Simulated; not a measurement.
# P4, PBEsol: a self-consistent calculation at fixed positions

Program: an electronic-structure code (development build), plane waves with its own PAW datasets. The cell is a slab in vacuum. It was generated, and needn't be a real material.

## Input

Lengths are in Å, energies in eV and positions fractional. Keys for the starting density, mixing and convergence are left out.

```yaml
crystal:
  lattice:
    - [5.541859, 0.0, 0.0]
    - [-1.004879, 3.215598, 0.0]
    - [0.0, 0.0, 20.29680027]
  atoms:
    - { symbol: P, position: [0.265046, 0.094183, 0.41878522] }
    - { symbol: P, position: [0.180234, 0.491702, 0.58121478] }
    - { symbol: P, position: [0.797117, 0.818946, 0.49087682] }
    - { symbol: P, position: [0.795987, 0.429023, 0.54942508] }
kpoints:
  mp_grid: { grid: [4, 6, 1], shift: [0.0, 0.0, 0.0] }
magnetization:
  spin_polarized: false
scf:
  occupations: { method: fermi_dirac, width: 0.0258 }
  lower_state_search: "off"
hamiltonian:
  pseudopotentials: { kind: paw }
  xc: pbesol
efield:
  axis: 3
  dipole_correction: true
  amplitude: -0.171
basis:
  ecutwfc: 420
```

## Result

- Free energy: -2953.2327 eV per cell, -738.3082 eV per atom (its zero depends on the PAW datasets)
- Energy extrapolated to zero smearing: -2953.2276 eV per cell
- Valence electrons: 20
- k-points at the start of the run: 14
- Spin: not polarised

Electrons near each atom are the smooth valence density's integral over a sphere (radii in Å: P 1.39). The spheres may overlap, only waves up to 11 Å⁻¹ are summed, and the values aren't ionic charges.

| Atom | Electrons |
|---|---|
| P 1 | 3.69 |
| P 2 | 4.08 |
| P 3 | 4.93 |
| P 4 | 5.27 |

Long-wave Fourier components of the smooth valence density, as its integral over the cell times exp(-iG·r), in electrons:

| h k l | d, Å | Re | Im |
|---|---|---|---|
| 0 0 1 | 20.297 | -18.0 | 1.23 |
| 0 0 2 | 10.148 | 13.0 | -2.15 |
| 0 0 3 | 6.766 | -6.75 | 2.58 |
| 1 0 0 | 5.290 | 3.20 | 0.10 |
| 1 0 1 | 5.119 | -3.89 | 0.35 |
| 1 0 -1 | 5.119 | -1.98 | -1.89 |
| 0 0 4 | 5.074 | 1.44 | -2.50 |
| 1 0 2 | 4.691 | 3.90 | 0.55 |
| 1 0 -2 | 4.691 | 0.58 | 4.25 |
| 1 0 3 | 4.167 | -3.33 | -2.11 |
| 1 0 -3 | 4.167 | 0.60 | -6.12 |
| 0 0 5 | 4.059 | 1.74 | 2.03 |
| 1 0 4 | 3.662 | 2.46 | 3.42 |
| 1 0 -4 | 3.662 | -1.30 | 6.71 |

This state isn't known to be the ground state.
